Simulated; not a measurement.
# Ge4Cu2Gd2, r2SCAN: a self-consistent calculation at fixed positions

Program: an electronic-structure code (development build), plane waves with its own PAW datasets. The cell is a known structure type with other elements put in, then strained and with its atoms displaced. It was generated, and needn't be a real material.

## Input

Lengths are in Å, energies in eV and positions fractional. Keys for the starting density, mixing and convergence are left out.

```yaml
crystal:
  lattice:
    - [3.763496, 0.015689, -0.050801]
    - [0.015689, 3.899346, 0.095667]
    - [-0.128903, 0.242746, 10.224127]
  atoms:
    - { symbol: Ge, position: [0.155823, 0.270378, 0.626423] }
    - { symbol: Ge, position: [0.771918, 0.794336, 0.34767] }
    - { symbol: Cu, position: [0.773964, 0.245814, 0.479435] }
    - { symbol: Cu, position: [0.30103, 0.777835, 0.504765] }
    - { symbol: Gd, position: [0.317519, 0.229759, 0.240085] }
    - { symbol: Gd, position: [0.781921, 0.766681, 0.745308] }
    - { symbol: Ge, position: [0.706322, 0.257555, 0.008754] }
    - { symbol: Ge, position: [0.241749, 0.780457, 0.99846] }
kpoints:
  mp_grid: { grid: [5, 5, 2], shift: [0.0, 0.0, 0.5] }
magnetization:
  spin_polarized: false
scf:
  occupations: { method: fermi_dirac }
  lower_state_search: standard
hamiltonian:
  pseudopotentials: { kind: paw }
  xc: r2scan
basis:
  ecutwfc: 500
```

## Result

- Free energy: -49152.0258 eV per cell, -6144.0032 eV per atom (its zero depends on the PAW datasets)
- Energy extrapolated to zero smearing: -49151.8727 eV per cell
- Valence electrons: 130
- k-points at the start of the run: 25
- Spin: not polarised

Electrons near each atom are the smooth valence density's integral over a sphere (radii in Å: Ge 1.40, Cu 1.40, Gd 1.40). The spheres may overlap, only waves up to 11 Å⁻¹ are summed, and the values aren't ionic charges.

| Atom | Electrons |
|---|---|
| Ge 1 | 13.56 |
| Ge 2 | 13.36 |
| Cu 3 | 19.18 |
| Cu 4 | 18.89 |
| Gd 5 | 15.99 |
| Gd 6 | 15.90 |
| Ge 7 | 12.96 |
| Ge 8 | 12.92 |

Long-wave Fourier components of the smooth valence density, as its integral over the cell times exp(-iG·r), in electrons:

| h k l | d, Å | Re | Im |
|---|---|---|---|
| 0 0 1 | 10.212 | -26.6 | -3.82 |
| 0 0 2 | 5.106 | 24.6 | -1.12 |
| 0 1 0 | 3.896 | 9.42 | -0.77 |
| 1 0 0 | 3.762 | -0.04 | 2.83 |
| 0 1 1 | 3.700 | -13.8 | -3.31 |
| 0 1 -1 | 3.583 | 8.78 | 3.94 |
| 1 0 -1 | 3.561 | -0.53 | -12.0 |
| 1 0 1 | 3.501 | -9.50 | 8.25 |
| 0 0 3 | 3.404 | 7.51 | -1.57 |
| 0 1 2 | 3.172 | -15.3 | 0.69 |
| 1 0 -2 | 3.068 | 18.2 | -1.54 |
| 0 1 -2 | 3.027 | 16.7 | -6.51 |
| 1 0 2 | 2.991 | -23.8 | -6.80 |
| 1 1 0 | 2.719 | 9.05 | -2.27 |

This state isn't known to be the ground state.
